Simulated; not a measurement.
# PbNCa3BiO8Cr2Au, PBE: a self-consistent calculation at fixed positions

Program: an electronic-structure code (development build), plane waves with its own PAW datasets. The cell is a stack of two films. It was generated, and needn't be a real material.

## Input

Lengths are in Å, energies in eV and positions fractional. Keys for the starting density, mixing and convergence are left out.

```yaml
crystal:
  lattice:
    - [5.119308, -0.133568, -0.281842]
    - [-0.133568, 4.865235, 0.108606]
    - [-0.6541, 0.252053, 11.697276]
  atoms:
    - { symbol: Pb, position: [0.131165, 0.66076, 0.101387] }
    - { symbol: "N", position: [0.618502, 0.148131, 0.308241] }
    - { symbol: Ca, position: [0.623081, 0.647588, 0.105727] }
    - { symbol: Ca, position: [0.126272, 0.16295, 0.104099] }
    - { symbol: Ca, position: [0.120436, 0.652139, 0.308605] }
    - { symbol: Bi, position: [0.506921, 0.8645, 0.735614] }
    - { symbol: O, position: [0.126851, 0.624411, 0.657491] }
    - { symbol: O, position: [0.757782, 0.503404, 0.814619] }
    - { symbol: O, position: [0.867572, 0.11214, 0.657763] }
    - { symbol: O, position: [0.242715, 0.253417, 0.817702] }
    - { symbol: Cr, position: [0.013276, 0.379854, 0.736514] }
    - { symbol: O, position: [0.624144, 0.605068, 0.558976] }
    - { symbol: O, position: [0.775619, 0.992631, 0.915167] }
    - { symbol: O, position: [0.393855, 0.135538, 0.557221] }
    - { symbol: O, position: [0.236301, 0.761577, 0.912817] }
    - { symbol: Au, position: [0.011007, 0.872543, 0.474538] }
    - { symbol: Cr, position: [0.502707, 0.375843, 0.475218] }
kpoints:
  mp_grid: { grid: [4, 4, 2], shift: [0.0, 0.0, 0.0] }
magnetization:
  spin_polarized: false
scf:
  occupations: { method: fermi_dirac }
  lower_state_search: "off"
hamiltonian:
  pseudopotentials: { kind: paw }
  xc: pbe
basis:
  ecutwfc: 420
```

## Result

- Free energy: -54563.4173 eV per cell, -3209.6128 eV per atom (its zero depends on the PAW datasets)
- Energy extrapolated to zero smearing: -54563.2692 eV per cell
- Valence electrons: 159
- k-points at the start of the run: 20
- Spin: not polarised

Electrons near each atom are the smooth valence density's integral over a sphere (radii in Å: Pb 1.40, N 1.02, Ca 1.40, Bi 1.40, O 0.95, Cr 1.40, Au 1.40). The spheres may overlap, only waves up to 11 Å⁻¹ are summed, and the values aren't ionic charges.

| Atom | Electrons |
|---|---|
| Pb 1 | 12.76 |
| N 2 | 4.29 |
| Ca 3 | 8.71 |
| Ca 4 | 8.89 |
| Ca 5 | 8.91 |
| Bi 6 | 12.50 |
| O 7 | 5.78 |
| O 8 | 5.54 |
| O 9 | 5.64 |
| O 10 | 5.73 |
| Cr 11 | 16.59 |
| O 12 | 5.73 |
| O 13 | 5.35 |
| O 14 | 5.73 |
| O 15 | 5.37 |
| Au 16 | 17.69 |
| Cr 17 | 15.33 |

Long-wave Fourier components of the smooth valence density, as its integral over the cell times exp(-iG·r), in electrons:

| h k l | d, Å | Re | Im |
|---|---|---|---|
| 0 0 1 | 11.637 | -15.9 | 20.6 |
| 0 0 2 | 5.818 | 2.96 | -12.9 |
| 1 0 0 | 5.091 | 15.3 | -11.3 |
| 1 0 -1 | 4.862 | 12.9 | -3.01 |
| 0 1 0 | 4.857 | -6.63 | 14.9 |
| 0 1 1 | 4.547 | 6.11 | 7.70 |
| 1 0 1 | 4.488 | -0.74 | -6.91 |
| 0 1 -1 | 4.421 | -12.7 | 4.56 |
| 1 0 -2 | 4.056 | -0.36 | 2.67 |
| 0 0 3 | 3.879 | -20.5 | -29.6 |
| 0 1 2 | 3.803 | 12.3 | 14.4 |
| 0 1 -2 | 3.658 | 4.75 | 1.30 |
| 1 0 2 | 3.640 | -9.78 | -4.18 |
| 1 -1 0 | 3.605 | -2.41 | -4.93 |

This state isn't known to be the ground state.
